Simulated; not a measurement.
# Cu2Cr4S8, a composed functional: a self-consistent calculation at fixed positions

Program: an electronic-structure code (development build), plane waves with its own PAW datasets. The cell is disordered. It was generated, and needn't be a real material.

## Input

Lengths are in Å, energies in eV and positions fractional. Keys for the starting density, mixing and convergence are left out.

```yaml
crystal:
  lattice:
    - [6.161667, -0.347457, -0.558592]
    - [-0.138697, 6.34428, -1.39522]
    - [-1.253172, -0.852551, 6.651873]
  atoms:
    - { symbol: Cu, position: [0.139237, 0.777332, 0.615994] }
    - { symbol: Cu, position: [0.596111, 0.567387, 0.987835] }
    - { symbol: Cr, position: [0.477322, 0.33817, 0.535443] }
    - { symbol: Cr, position: [0.567397, 0.949813, 0.614529] }
    - { symbol: Cr, position: [0.360987, 0.903238, 0.16787] }
    - { symbol: Cr, position: [0.100141, 0.444699, 0.890979] }
    - { symbol: S, position: [0.704474, 0.974934, 0.023431] }
    - { symbol: S, position: [0.077708, 0.1928, 0.149977] }
    - { symbol: S, position: [0.444419, 0.243598, 0.068812] }
    - { symbol: S, position: [0.808341, 0.681323, 0.751193] }
    - { symbol: S, position: [0.975295, 0.814603, 0.238303] }
    - { symbol: S, position: [0.345017, 0.57405, 0.302247] }
    - { symbol: S, position: [0.759255, 0.504726, 0.363045] }
    - { symbol: S, position: [0.842428, 0.152216, 0.417186] }
kpoints:
  mp_grid: { grid: [3, 3, 3], shift: [0.5, 0.0, 0.0] }
magnetization:
  spin_polarized: false
scf:
  occupations: { method: gaussian, width: 0.132 }
  lower_state_search: "off"
hamiltonian:
  pseudopotentials: { kind: paw }
  xc: { exchange: { rpbe: 0.26, slater: 0.74 }, correlation: pbe }
basis:
  ecutwfc: 420
```

## Result

- Free energy: -33299.9240 eV per cell, -2378.5660 eV per atom (its zero depends on the PAW datasets)
- Energy extrapolated to zero smearing: -33299.8150 eV per cell
- Valence electrons: 142
- k-points at the start of the run: 14
- Spin: not polarised

Electrons near each atom are the smooth valence density's integral over a sphere (radii in Å: Cu 1.40, Cr 1.40, S 1.32). The spheres may overlap, only waves up to 11 Å⁻¹ are summed, and the values aren't ionic charges.

| Atom | Electrons |
|---|---|
| Cu 1 | 18.12 |
| Cu 2 | 18.37 |
| Cr 3 | 12.89 |
| Cr 4 | 12.87 |
| Cr 5 | 13.02 |
| Cr 6 | 12.76 |
| S 7 | 5.38 |
| S 8 | 5.17 |
| S 9 | 5.28 |
| S 10 | 5.28 |
| S 11 | 5.20 |
| S 12 | 5.26 |
| S 13 | 5.21 |
| S 14 | 5.13 |

Long-wave Fourier components of the smooth valence density, as the integral over the cell of the density times exp(-iG·r), in electrons:

| h k l | d, Å | Re | Im |
|---|---|---|---|
| 0 0 1 | 6.151 | 2.17 | 3.75 |
| 0 1 0 | 6.063 | -9.02 | 19.4 |
| 1 0 0 | 5.904 | -19.6 | -6.30 |
| 0 1 -1 | 5.379 | -8.12 | 7.34 |
| 1 0 -1 | 5.086 | -1.01 | -1.77 |
| 1 -1 0 | 4.606 | -5.29 | -10.2 |
| 1 1 -1 | 4.243 | 2.98 | -17.1 |
| 1 1 0 | 3.933 | 4.87 | 2.05 |
| 1 -1 1 | 3.754 | 16.2 | 8.34 |
| 1 0 1 | 3.737 | -3.67 | 10.8 |
| 0 1 1 | 3.709 | -23.5 | -8.43 |
| 1 -1 -1 | 3.624 | 15.7 | 19.4 |
| 0 1 -2 | 3.248 | -34.8 | 21.6 |
| 0 2 -1 | 3.209 | 28.2 | -12.3 |

This state isn't known to be the ground state. Spin polarisation was switched off, and a magnetic state may lie much lower.
